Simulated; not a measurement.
# S2CoSc, r2SCAN: a self-consistent calculation at fixed positions

Program: an electronic-structure code (development build), plane waves with its own PAW datasets. The cell is a known structure type with other elements put in, at an estimated volume. It was generated, and needn't be a real material.

## Input

Lengths are in Å, energies in eV and positions fractional. Keys for the starting density, mixing and convergence are left out.

```yaml
crystal:
  lattice:
    - [1.84140465, 3.18940414, 0.0]
    - [-1.84140465, 3.18940414, 0.0]
    - [0.0, 0.0, 6.01552792]
  atoms:
    - { symbol: S, position: [0.3333, 0.3334, 0.776] }
    - { symbol: S, position: [0.6667, 0.6666, 0.2542] }
    - { symbol: Co, position: [0.3333, 0.3334, 0.4126] }
    - { symbol: Sc, position: [0.0, 0.0, 0.0] }
kpoints:
  mp_grid: { grid: [6, 6, 3], shift: [0.0, 0.0, 0.0] }
magnetization:
  spin_polarized: false
scf:
  occupations: { method: methfessel_paxton, width: 0.0913 }
  lower_state_search: "off"
hamiltonian:
  pseudopotentials: { kind: paw }
  xc: r2scan
basis:
  ecutwfc: 500
```

## Result

- Free energy: -9088.3637 eV per cell, -2272.0909 eV per atom (its zero depends on the PAW datasets)
- Energy extrapolated to zero smearing: -9088.3623 eV per cell
- Valence electrons: 40
- k-points at the start of the run: 34
- Spin: not polarised

Electrons near each atom are the smooth valence density's integral over a sphere (radii in Å: S 1.32, Co 1.39, Sc 1.40). The spheres may overlap, only waves up to 11 Å⁻¹ are summed, and the values aren't ionic charges.

| Atom | Electrons |
|---|---|
| S 1 | 5.59 |
| S 2 | 5.58 |
| Co 3 | 16.76 |
| Sc 4 | 9.65 |

Long-wave Fourier components of the smooth valence density, as its integral over the cell times exp(-iG·r), in electrons:

| h k l | d, Å | Re | Im |
|---|---|---|---|
| 0 0 1 | 6.016 | -3.42 | -8.11 |
| 0 1 0 | 3.189 | -2.83 | -11.3 |
| 1 0 0 | 3.189 | -2.82 | -11.3 |
| 1 1 0 | 3.189 | -2.82 | 11.3 |
| 0 0 2 | 3.008 | 6.87 | 12.2 |
| 0 1 1 | 2.818 | 9.46 | 11.8 |
| 0 1 -1 | 2.818 | 12.4 | 5.40 |
| 1 0 1 | 2.818 | 9.46 | 11.8 |
| 1 0 -1 | 2.818 | 12.4 | 5.41 |
| 1 1 1 | 2.818 | 12.4 | -5.41 |
| 1 1 -1 | 2.818 | 9.46 | -11.8 |
| 0 1 2 | 2.188 | 11.7 | -8.93 |
| 0 1 -2 | 2.188 | -4.97 | 0.72 |
| 1 1 2 | 2.188 | -4.97 | -0.72 |

This state isn't known to be the ground state.
